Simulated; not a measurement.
# Zr2Rh2, PBE: a self-consistent calculation at fixed positions

Program: an electronic-structure code (development build), plane waves with its own PAW datasets. The cell is strained, with displaced atoms. It was generated, and needn't be a real material.

## Input

Lengths are in Å, energies in eV and positions fractional. Keys for the starting density, mixing and convergence are left out.

```yaml
crystal:
  lattice:
    - [6.630145, 0.116728, 0.205509]
    - [0.058364, 3.223685, -0.013847]
    - [0.102755, -0.013847, 3.097742]
  atoms:
    - { symbol: Zr, position: [0.252453, 0.522485, 0.566014] }
    - { symbol: Zr, position: [0.741532, 0.546821, 0.58762] }
    - { symbol: Rh, position: [0.992537, 0.076659, 0.979609] }
    - { symbol: Rh, position: [0.49501, 0.973318, 0.097093] }
kpoints:
  mp_grid: { grid: [3, 6, 6], shift: [0.5, 0.5, 0.0] }
magnetization:
  spin_polarized: false
scf:
  occupations: { method: cold, width: 0.2104 }
  lower_state_search: "off"
hamiltonian:
  pseudopotentials: { kind: paw }
  xc: pbe
basis:
  ecutwfc: 420
```

## Result

- Free energy: -21175.7483 eV per cell, -5293.9371 eV per atom (its zero depends on the PAW datasets)
- Energy extrapolated to zero smearing: -21175.7487 eV per cell
- Valence electrons: 58
- k-points at the start of the run: 54
- Spin: not polarised

Electrons near each atom are the smooth valence density's integral over a sphere (radii in Å: Zr 1.40, Rh 1.40). The spheres may overlap, only waves up to 11 Å⁻¹ are summed, and the values aren't ionic charges.

| Atom | Electrons |
|---|---|
| Zr 1 | 10.33 |
| Zr 2 | 10.34 |
| Rh 3 | 16.51 |
| Rh 4 | 16.58 |

Long-wave Fourier components of the smooth valence density, as its integral over the cell times exp(-iG·r), in electrons:

| h k l | d, Å | Re | Im |
|---|---|---|---|
| 1 0 0 | 6.616 | -0.70 | 0.23 |
| 2 0 0 | 3.308 | 9.91 | 1.31 |
| 0 1 0 | 3.222 | 8.79 | -0.59 |
| 0 0 1 | 3.093 | 9.11 | 0.83 |
| 1 1 0 | 2.939 | -1.25 | -6.49 |
| 1 0 1 | 2.874 | 1.19 | 7.68 |
| 1 -1 0 | 2.856 | -0.12 | 6.93 |
| 1 0 -1 | 2.735 | 2.88 | -6.24 |
| 2 1 0 | 2.351 | 24.1 | -2.75 |
| 2 0 1 | 2.336 | 22.6 | -6.06 |
| 2 -1 0 | 2.268 | 22.1 | 5.45 |
| 0 1 -1 | 2.243 | 19.5 | 3.04 |
| 0 1 1 | 2.220 | 20.1 | -10.9 |
| 3 0 0 | 2.205 | 0.73 | 0.40 |

This state isn't known to be the ground state.
